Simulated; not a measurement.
# F6FeSn, r2SCAN +U: a self-consistent calculation at fixed positions

Program: an electronic-structure code (development build), plane waves with its own PAW datasets. The cell is strained, with displaced atoms. It was generated, and needn't be a real material.

## Input

Lengths are in Å, energies in eV and positions fractional. Keys for the starting density, mixing and convergence are left out.

```yaml
crystal:
  lattice:
    - [5.072787, 0.085811, 0.167439]
    - [-2.462079, 4.490397, -0.109843]
    - [-2.362685, 1.441363, 4.465526]
  atoms:
    - { symbol: F, position: [0.399786, 0.985349, 0.267919] }
    - { symbol: F, position: [0.994627, 0.176742, 0.255403] }
    - { symbol: F, position: [0.810814, 0.586861, 0.23702] }
    - { symbol: F, position: [0.575125, 0.009292, 0.728576] }
    - { symbol: F, position: [0.000535, 0.782005, 0.770375] }
    - { symbol: F, position: [0.197605, 0.429185, 0.748344] }
    - { symbol: Fe, position: [0.490067, 0.514707, 0.489451] }
    - { symbol: Sn, position: [0.995272, 0.986913, 0.992193] }
kpoints:
  mp_grid: { grid: [4, 4, 4], shift: [0.5, 0.5, 0.5] }
magnetization:
  spin_polarized: true
scf:
  occupations: { method: fermi_dirac }
hamiltonian:
  pseudopotentials: { kind: paw }
  xc: r2scan
  hubbard:
    projectors: all-electron-ortho-atomic
    sites: [{ species: Fe, l: d, u_eff: 6.1 }]
basis:
  ecutwfc: 500
```

## Result

- Free energy: -15383.6280 eV per cell, -1922.9535 eV per atom (its zero depends on the PAW datasets)
- Energy extrapolated to zero smearing: -15383.6280 eV per cell
- Valence electrons: 72
- k-points at the start of the run: 32
- Spin: collinear
- Total spin moment of the cell: about 4.0 μB

Electrons near each atom are the smooth valence density's integral over a sphere (radii in Å: F 0.96, Fe 1.40, Sn 1.40). The spheres may overlap, only waves up to 11 Å⁻¹ are summed, and the values aren't ionic charges. The spin moments are the program's own, from other spheres that don't overlap.

| Atom | Electrons | Spin moment, μB |
|---|---|---|
| F 1 | 6.76 | 0.01 |
| F 2 | 6.73 | 0.00 |
| F 3 | 6.78 | 0.01 |
| F 4 | 6.72 | 0.00 |
| F 5 | 6.77 | 0.00 |
| F 6 | 6.73 | 0.01 |
| Fe 7 | 14.41 | 3.63 |
| Sn 8 | 12.96 | 0.00 |

Eigenvalues of the Hubbard occupation matrices (spin up; spin down):

- Fe 7 3d: 1.00 1.00 1.00 1.00 1.00; 0.01 0.01 0.03 0.04 1.00

Long-wave Fourier components of the smooth valence density, as its integral over the cell times exp(-iG·r), in electrons:

| h k l | d, Å | Re | Im |
|---|---|---|---|
| 0 0 1 | 4.550 | -3.29 | -0.43 |
| 1 0 0 | 4.328 | 3.46 | -1.27 |
| 0 1 0 | 4.318 | 2.76 | 3.29 |
| 1 -1 -1 | 4.077 | 4.76 | -1.64 |
| 1 -1 0 | 3.783 | 16.1 | 0.37 |
| 0 1 1 | 3.752 | 15.0 | 0.29 |
| 1 0 -1 | 3.662 | 18.1 | 1.17 |
| 1 0 1 | 2.786 | 24.4 | 1.73 |
| 0 1 -1 | 2.744 | 20.4 | 1.17 |
| 1 1 0 | 2.634 | 5.19 | 0.80 |
| 1 -1 -2 | 2.608 | 20.3 | -0.68 |
| 1 -2 -1 | 2.556 | 7.48 | 1.55 |
| 2 -1 -1 | 2.531 | 1.24 | -0.06 |
| 1 -1 1 | 2.382 | -6.59 | -4.80 |

This state isn't known to be the ground state.
